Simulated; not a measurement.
# Ni3Al3Ho3, PBE: a self-consistent calculation at fixed positions

Program: an electronic-structure code (development build), plane waves with its own PAW datasets. The cell is a known structure type with other elements put in, then strained and with its atoms displaced. It was generated, and needn't be a real material.

## Input

Lengths are in Å, energies in eV and positions fractional. Keys for the starting density, mixing and convergence are left out.

```yaml
crystal:
  lattice:
    - [6.847916, 0.027738, -0.004972]
    - [-3.399936, 5.928047, 0.06425]
    - [-0.002865, 0.041089, 3.882478]
  atoms:
    - { symbol: Ni, position: [0.996601, 0.997969, 0.506873] }
    - { symbol: Al, position: [0.254817, 0.006812, 0.00426] }
    - { symbol: Al, position: [0.752373, 0.766286, 0.982515] }
    - { symbol: Al, position: [0.998132, 0.245781, 0.009468] }
    - { symbol: Ni, position: [0.338528, 0.671719, 0.003576] }
    - { symbol: Ni, position: [0.663941, 0.328485, 0.986723] }
    - { symbol: Ho, position: [0.540769, 0.988906, 0.516834] }
    - { symbol: Ho, position: [0.449662, 0.44271, 0.504544] }
    - { symbol: Ho, position: [0.997607, 0.555563, 0.49894] }
kpoints:
  mp_grid: { grid: [3, 3, 5], shift: [0.5, 0.5, 0.0] }
magnetization:
  spin_polarized: false
scf:
  occupations: { method: fermi_dirac }
  lower_state_search: "off"
hamiltonian:
  pseudopotentials: { kind: paw }
  xc: pbe
basis:
  ecutwfc: 420
```

## Result

- Free energy: -53086.7951 eV per cell, -5898.5328 eV per atom (its zero depends on the PAW datasets)
- Energy extrapolated to zero smearing: -53085.8058 eV per cell
- Valence electrons: 126
- k-points at the start of the run: 23
- Spin: not polarised

Electrons near each atom are the smooth valence density's integral over a sphere (radii in Å: Ni 1.38, Al 1.40, Ho 1.40). The spheres may overlap, only waves up to 11 Å⁻¹ are summed, and the values aren't ionic charges.

| Atom | Electrons |
|---|---|
| Ni 1 | 17.70 |
| Al 2 | 2.27 |
| Al 3 | 2.24 |
| Al 4 | 2.22 |
| Ni 5 | 17.76 |
| Ni 6 | 17.74 |
| Ho 7 | 19.16 |
| Ho 8 | 19.10 |
| Ho 9 | 19.08 |

Long-wave Fourier components of the smooth valence density, as its integral over the cell times exp(-iG·r), in electrons:

| h k l | d, Å | Re | Im |
|---|---|---|---|
| 1 0 0 | 5.954 | -15.6 | -0.27 |
| 0 1 0 | 5.941 | -12.9 | 1.22 |
| 1 -1 0 | 5.912 | -14.3 | -1.02 |
| 0 0 1 | 3.882 | -28.7 | 3.64 |
| 1 1 0 | 3.441 | 25.5 | 15.5 |
| 2 -1 0 | 3.424 | 26.8 | -15.8 |
| 1 -2 0 | 3.416 | 26.6 | 19.2 |
| 0 1 1 | 3.281 | -12.9 | 0.40 |
| 1 0 1 | 3.265 | -16.9 | -1.42 |
| 1 -1 -1 | 3.263 | -16.0 | 1.93 |
| 1 0 -1 | 3.238 | -13.5 | 2.22 |
| 1 -1 1 | 3.228 | -14.4 | 0.55 |
| 0 1 -1 | 3.219 | -15.4 | -2.41 |
| 2 0 0 | 2.977 | 36.9 | 2.62 |

This state isn't known to be the ground state.
